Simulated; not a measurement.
# Si4Ru6La2, PBE: a self-consistent calculation at fixed positions

Program: an electronic-structure code (development build), plane waves with its own PAW datasets. The cell is strained, with displaced atoms. It was generated, and needn't be a real material.

## Input

Lengths are in Å, energies in eV and positions fractional. Keys for the starting density, mixing and convergence are left out.

```yaml
crystal:
  lattice:
    - [2.823964, 4.899128, -0.049392]
    - [-2.838699, 4.907635, -0.033127]
    - [-0.020403, -0.059762, 7.013158]
  atoms:
    - { symbol: Si, position: [0.330183, 0.342305, 0.004724] }
    - { symbol: Si, position: [0.675144, 0.671624, 0.501069] }
    - { symbol: Si, position: [0.673049, 0.675289, 0.005121] }
    - { symbol: Si, position: [0.329531, 0.343915, 0.488294] }
    - { symbol: Ru, position: [0.47512, 0.522965, 0.245069] }
    - { symbol: Ru, position: [0.487968, 0.981356, 0.749653] }
    - { symbol: Ru, position: [0.014483, 0.479995, 0.256128] }
    - { symbol: Ru, position: [0.52866, 0.488167, 0.756637] }
    - { symbol: Ru, position: [0.494972, 0.020337, 0.260371] }
    - { symbol: Ru, position: [0.995683, 0.511618, 0.751451] }
    - { symbol: La, position: [0.995333, 0.010542, 0.004938] }
    - { symbol: La, position: [0.008808, 0.987172, 0.494492] }
kpoints:
  mp_grid: { grid: [4, 4, 3], shift: [0.5, 0.0, 0.0] }
magnetization:
  spin_polarized: false
scf:
  occupations: { method: fermi_dirac }
  lower_state_search: "off"
hamiltonian:
  pseudopotentials: { kind: paw }
  xc: pbe
basis:
  ecutwfc: 420
```

## Result

- Free energy: -50322.3610 eV per cell, -4193.5301 eV per atom (its zero depends on the PAW datasets)
- Energy extrapolated to zero smearing: -50322.1947 eV per cell
- Valence electrons: 134
- k-points at the start of the run: 24
- Spin: not polarised

Electrons near each atom are the smooth valence density's integral over a sphere (radii in Å: Si 1.40, Ru 1.40, La 1.40). The spheres may overlap, only waves up to 11 Å⁻¹ are summed, and the values aren't ionic charges.

| Atom | Electrons |
|---|---|
| Si 1 | 4.14 |
| Si 2 | 4.17 |
| Si 3 | 4.13 |
| Si 4 | 4.28 |
| Ru 5 | 15.54 |
| Ru 6 | 15.45 |
| Ru 7 | 15.62 |
| Ru 8 | 15.42 |
| Ru 9 | 15.57 |
| Ru 10 | 15.48 |
| La 11 | 8.27 |
| La 12 | 8.27 |

Long-wave Fourier components of the smooth valence density, as its integral over the cell times exp(-iG·r), in electrons:

| h k l | d, Å | Re | Im |
|---|---|---|---|
| 0 0 1 | 7.012 | -0.34 | -0.97 |
| 0 1 0 | 4.910 | -16.7 | 0.47 |
| 1 1 0 | 4.903 | -16.7 | -2.07 |
| 1 0 0 | 4.897 | -16.1 | -2.08 |
| 1 1 -1 | 4.051 | -2.07 | -0.27 |
| 1 0 -1 | 4.041 | 4.67 | 0.76 |
| 0 1 -1 | 4.029 | 1.59 | -0.34 |
| 0 1 1 | 4.016 | -4.12 | -1.08 |
| 1 0 1 | 3.990 | -5.50 | 0.46 |
| 1 1 1 | 3.986 | 6.06 | -0.67 |
| 0 0 2 | 3.506 | -49.3 | 2.76 |
| 1 1 -2 | 2.875 | 24.0 | 3.59 |
| 1 0 -2 | 2.869 | 23.7 | 1.78 |
| 0 1 -2 | 2.858 | 23.3 | -0.01 |

This state isn't known to be the ground state.
